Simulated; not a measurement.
# Ir2LiO6Ag3, PBE: a self-consistent calculation at fixed positions

Program: an electronic-structure code (development build), plane waves with its own PAW datasets. The cell is disordered. It was generated, and needn't be a real material.

## Input

Lengths are in Å, energies in eV and positions fractional. Keys for the starting density, mixing and convergence are left out.

```yaml
crystal:
  lattice:
    - [5.140666, 0.70223, -1.325549]
    - [-0.50963, 4.81896, -0.974465]
    - [0.489912, 1.049959, 6.024587]
  atoms:
    - { symbol: Ir, position: [0.888871, 0.815039, 0.379563] }
    - { symbol: Ir, position: [0.718384, 0.359798, 0.15299] }
    - { symbol: Li, position: [0.523222, 0.042915, 0.590863] }
    - { symbol: O, position: [0.083264, 0.088942, 0.184607] }
    - { symbol: O, position: [0.121789, 0.625805, 0.126193] }
    - { symbol: O, position: [0.547402, 0.414441, 0.796036] }
    - { symbol: O, position: [0.072572, 0.133685, 0.614571] }
    - { symbol: O, position: [0.873045, 0.049451, 0.908936] }
    - { symbol: O, position: [0.298761, 0.30504, 0.109562] }
    - { symbol: Ag, position: [0.37993, 0.548199, 0.44764] }
    - { symbol: Ag, position: [0.399035, 0.870147, 0.972697] }
    - { symbol: Ag, position: [0.949655, 0.542094, 0.774166] }
kpoints:
  mp_grid: { grid: [4, 4, 3], shift: [0.5, 0.0, 0.5] }
magnetization:
  spin_polarized: false
scf:
  occupations: { method: fermi_dirac }
  lower_state_search: "off"
hamiltonian:
  pseudopotentials: { kind: paw }
  xc: pbe
basis:
  ecutwfc: 420
```

## Result

- Free energy: -50229.2741 eV per cell, -4185.7728 eV per atom (its zero depends on the PAW datasets)
- Energy extrapolated to zero smearing: -50229.0880 eV per cell
- Valence electrons: 130
- k-points at the start of the run: 24
- Spin: not polarised

Electrons near each atom are the smooth valence density's integral over a sphere (radii in Å: Ir 1.40, Li 1.40, O 0.95, Ag 1.40). The spheres may overlap, only waves up to 11 Å⁻¹ are summed, and the values aren't ionic charges.

| Atom | Electrons |
|---|---|
| Ir 1 | 15.60 |
| Ir 2 | 15.55 |
| Li 3 | 2.71 |
| O 4 | 5.39 |
| O 5 | 5.46 |
| O 6 | 5.44 |
| O 7 | 5.36 |
| O 8 | 5.32 |
| O 9 | 5.42 |
| Ag 10 | 18.00 |
| Ag 11 | 17.87 |
| Ag 12 | 17.94 |

Long-wave Fourier components of the smooth valence density, as its integral over the cell times exp(-iG·r), in electrons:

| h k l | d, Å | Re | Im |
|---|---|---|---|
| 0 0 1 | 6.069 | 11.2 | -6.94 |
| 1 0 0 | 5.285 | 6.42 | -1.16 |
| 0 1 0 | 4.926 | -17.9 | 9.75 |
| 1 0 -1 | 4.299 | -4.35 | -4.13 |
| 0 1 -1 | 3.871 | 10.5 | -3.93 |
| 0 1 1 | 3.781 | 8.70 | -10.4 |
| 1 1 0 | 3.743 | 10.7 | 0.05 |
| 1 0 1 | 3.732 | -5.43 | 4.97 |
| 1 -1 0 | 3.478 | -2.98 | -4.33 |
| 1 1 -1 | 3.370 | -13.7 | -4.38 |
| 1 -1 -1 | 3.122 | -28.4 | 4.61 |
| 0 0 2 | 3.035 | 4.23 | 5.19 |
| 1 1 1 | 3.029 | 4.71 | -34.3 |
| 1 -1 1 | 2.923 | -25.1 | -21.9 |

This state isn't known to be the ground state.
